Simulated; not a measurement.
# Yb4Sn2, PBE: a self-consistent calculation at fixed positions

Program: an electronic-structure code (development build), plane waves with its own PAW datasets. The cell is strained, with displaced atoms. It was generated, and needn't be a real material.

## Input

Lengths are in Å, energies in eV and positions fractional. Keys for the starting density, mixing and convergence are left out.

```yaml
crystal:
  lattice:
    - [2.817829, 4.693822, -0.001705]
    - [-2.875132, 4.726905, -0.049209]
    - [0.06247, -0.038656, 7.247776]
  atoms:
    - { symbol: Yb, position: [0.012537, 0.959229, 0.003517] }
    - { symbol: Yb, position: [0.020332, 0.988689, 0.53608] }
    - { symbol: Yb, position: [0.375957, 0.270757, 0.758406] }
    - { symbol: Yb, position: [0.627945, 0.630961, 0.255663] }
    - { symbol: Sn, position: [0.285855, 0.376177, 0.196317] }
    - { symbol: Sn, position: [0.629502, 0.724926, 0.727975] }
kpoints:
  mp_grid: { grid: [4, 4, 3], shift: [0.0, 0.5, 0.5] }
magnetization:
  spin_polarized: true
scf:
  occupations: { method: gaussian, width: 0.0135 }
hamiltonian:
  pseudopotentials: { kind: paw }
  xc: pbe
basis:
  ecutwfc: 420
```

## Result

- Free energy: -67230.4982 eV per cell, -11205.0830 eV per atom (its zero depends on the PAW datasets)
- Energy extrapolated to zero smearing: -67230.4979 eV per cell
- Valence electrons: 124
- k-points at the start of the run: 24
- Spin: collinear, with every site's spin moment under 0.01 μB

Electrons near each atom are the smooth valence density's integral over a sphere (radii in Å: Yb 1.40, Sn 1.40). The spheres may overlap, only waves up to 11 Å⁻¹ are summed, and the values aren't ionic charges.

| Atom | Electrons |
|---|---|
| Yb 1 | 22.00 |
| Yb 2 | 22.00 |
| Yb 3 | 22.11 |
| Yb 4 | 22.03 |
| Sn 5 | 12.31 |
| Sn 6 | 12.33 |

Long-wave Fourier components of the smooth valence density, as its integral over the cell times exp(-iG·r), in electrons:

| h k l | d, Å | Re | Im |
|---|---|---|---|
| 0 0 1 | 7.247 | 3.39 | 5.06 |
| 0 1 0 | 4.897 | 13.7 | 4.52 |
| 1 0 0 | 4.846 | 1.54 | -6.62 |
| 1 1 0 | 4.710 | 14.0 | -0.98 |
| 0 1 -1 | 4.096 | -17.8 | -21.6 |
| 1 0 1 | 4.045 | 11.3 | -5.95 |
| 0 1 1 | 4.020 | 13.8 | 17.9 |
| 1 0 -1 | 4.012 | -10.1 | -3.33 |
| 1 1 -1 | 3.968 | 16.2 | 17.4 |
| 1 1 1 | 3.930 | -18.6 | 2.12 |
| 0 0 2 | 3.623 | -18.3 | -14.0 |
| 0 1 -2 | 2.941 | 48.8 | 11.0 |
| 1 0 2 | 2.914 | 55.9 | -10.1 |
| 1 0 -2 | 2.890 | 63.2 | 4.18 |

This state isn't known to be the ground state.
